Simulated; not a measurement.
# Eu2Cl4, PBE +U: a self-consistent calculation at fixed positions

Program: an electronic-structure code (development build), plane waves with its own PAW datasets. The cell is a known structure type with other elements put in, at an estimated volume. It was generated, and needn't be a real material.

## Input

Lengths are in Å, energies in eV and positions fractional. Keys for the starting density, mixing and convergence are left out.

```yaml
crystal:
  lattice:
    - [3.48485729, 3.48485729, 0.0]
    - [-3.48485729, 3.48485729, 0.0]
    - [0.0, 0.0, 6.96971457]
  atoms:
    - { symbol: Eu, position: [0.0, 0.0, 0.0], spin: 7.0 }
    - { symbol: Eu, position: [0.5, 0.5, 0.5], spin: 7.0 }
    - { symbol: Cl, position: [0.5, 0.0, 0.25] }
    - { symbol: Cl, position: [0.0, 0.5, 0.75] }
    - { symbol: Cl, position: [0.5, 0.0, 0.75] }
    - { symbol: Cl, position: [0.0, 0.5, 0.25] }
kpoints:
  mp_grid: { grid: [4, 4, 3], shift: [0.5, 0.5, 0.0] }
magnetization:
  spin_polarized: true
scf:
  occupations: { method: gaussian, width: 0.0383 }
hamiltonian:
  pseudopotentials: { kind: paw }
  xc: pbe
  hubbard:
    projectors: all-electron-ortho-atomic
    sites: [{ species: Eu, l: f, u_eff: 2.81 }]
basis:
  ecutwfc: 420
```

## Result

- Free energy: -21865.1616 eV per cell, -3644.1936 eV per atom (its zero depends on the PAW datasets)
- Energy extrapolated to zero smearing: -21865.1616 eV per cell
- Valence electrons: 62
- k-points at the start of the run: 6
- Spin: collinear
- Total spin moment of the cell: about 14.0 μB

Electrons near each atom are the smooth valence density's integral over a sphere (radii in Å: Eu 1.40, Cl 1.28). The spheres may overlap, only waves up to 11 Å⁻¹ are summed, and the values aren't ionic charges. The spin moments are the program's own, from other spheres that don't overlap.

| Atom | Electrons | Spin moment, μB |
|---|---|---|
| Eu 1 | 14.78 | 6.90 |
| Eu 2 | 14.78 | 6.90 |
| Cl 3 | 6.26 | -0.01 |
| Cl 4 | 6.26 | -0.01 |
| Cl 5 | 6.26 | -0.01 |
| Cl 6 | 6.26 | -0.01 |

Long-wave Fourier components of the smooth valence density, as the integral over the cell of the density times exp(-iG·r), in electrons:

| h k l | d, Å | Re | Im |
|---|---|---|---|
| 0 1 1 | 4.024 | 24.0 | 0.00 |
| 0 1 -1 | 4.024 | 24.0 | 0.00 |
| 1 0 1 | 4.024 | 24.0 | 0.00 |
| 1 0 -1 | 4.024 | 24.0 | 0.00 |
| 1 1 0 | 3.485 | 4.86 | 0.00 |
| 1 -1 0 | 3.485 | 4.86 | 0.00 |
| 0 0 2 | 3.485 | 4.86 | 0.00 |
| 0 2 0 | 2.464 | 26.2 | 0.00 |
| 2 0 0 | 2.464 | 26.2 | 0.00 |
| 1 1 2 | 2.464 | 26.2 | 0.00 |
| 1 1 -2 | 2.464 | 26.2 | 0.00 |
| 1 -1 2 | 2.464 | 26.2 | 0.00 |
| 1 -1 -2 | 2.464 | 26.2 | 0.00 |
| 1 2 1 | 2.101 | 13.2 | 0.00 |

This state isn't known to be the ground state.
